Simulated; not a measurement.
# Na2Cu6P5, PBE: a self-consistent calculation at fixed positions

Program: an electronic-structure code (development build), plane waves with its own PAW datasets. The cell is a known structure type with other elements put in, at an estimated volume. It was generated, and needn't be a real material.

## Input

Lengths are in Å, energies in eV and positions fractional. Keys for the starting density, mixing and convergence are left out.

```yaml
crystal:
  lattice:
    - [0.0, 4.000951, 0.0]
    - [4.000951, 0.0, 0.0]
    - [2.000475, 2.000475, -11.979814]
  atoms:
    - { symbol: Na, position: [0.35112, 0.35112, 0.29776] }
    - { symbol: Na, position: [0.64888, 0.64888, 0.70224] }
    - { symbol: Cu, position: [0.05213, 0.55213, 0.89574] }
    - { symbol: Cu, position: [0.55213, 0.05213, 0.89574] }
    - { symbol: Cu, position: [0.94787, 0.44787, 0.10426] }
    - { symbol: Cu, position: [0.44787, 0.94787, 0.10426] }
    - { symbol: Cu, position: [0.75, 0.25, 0.5] }
    - { symbol: Cu, position: [0.25, 0.75, 0.5] }
    - { symbol: P, position: [0.5, 0.5, 0.0] }
    - { symbol: P, position: [0.10411, 0.10411, 0.79178] }
    - { symbol: P, position: [0.89589, 0.89589, 0.20822] }
    - { symbol: P, position: [0.19803, 0.19803, 0.60394] }
    - { symbol: P, position: [0.80197, 0.80197, 0.39606] }
kpoints:
  mp_grid: { grid: [5, 5, 2], shift: [0.0, 0.0, 0.0] }
magnetization:
  spin_polarized: false
scf:
  occupations: { method: fermi_dirac }
  lower_state_search: "off"
hamiltonian:
  pseudopotentials: { kind: paw }
  xc: pbe
basis:
  ecutwfc: 420
```

## Result

- Free energy: -46505.4707 eV per cell, -3577.3439 eV per atom (its zero depends on the PAW datasets)
- Energy extrapolated to zero smearing: -46505.4087 eV per cell
- Valence electrons: 157
- k-points at the start of the run: 18
- Spin: not polarised

Electrons near each atom are the smooth valence density's integral over a sphere (radii in Å: Na 1.40, Cu 1.40, P 1.39). The spheres may overlap, only waves up to 11 Å⁻¹ are summed, and the values aren't ionic charges.

| Atom | Electrons |
|---|---|
| Na 1 | 8.36 |
| Na 2 | 8.36 |
| Cu 3 | 18.83 |
| Cu 4 | 18.83 |
| Cu 5 | 18.83 |
| Cu 6 | 18.83 |
| Cu 7 | 18.75 |
| Cu 8 | 18.75 |
| P 9 | 4.95 |
| P 10 | 4.77 |
| P 11 | 4.77 |
| P 12 | 4.73 |
| P 13 | 4.73 |

Long-wave Fourier components of the smooth valence density, as its integral over the cell times exp(-iG·r), in electrons:

| h k l | d, Å | Re | Im |
|---|---|---|---|
| 0 0 1 | 11.980 | 16.3 | 0.00 |
| 0 0 2 | 5.990 | 39.1 | 0.00 |
| 0 0 3 | 3.993 | -44.7 | 0.00 |
| 0 1 0 | 3.946 | -5.31 | 0.00 |
| 0 1 1 | 3.946 | -5.31 | 0.00 |
| 1 0 0 | 3.946 | -5.31 | 0.00 |
| 1 0 1 | 3.946 | -5.31 | 0.00 |
| 0 1 -1 | 3.577 | 5.09 | 0.00 |
| 1 0 -1 | 3.577 | 5.09 | 0.00 |
| 0 1 2 | 3.577 | 5.09 | 0.00 |
| 1 0 2 | 3.577 | 5.09 | 0.00 |
| 0 1 -2 | 3.071 | -1.35 | 0.00 |
| 1 0 -2 | 3.071 | -1.35 | 0.00 |
| 0 1 3 | 3.071 | -1.35 | 0.00 |

This state isn't known to be the ground state.
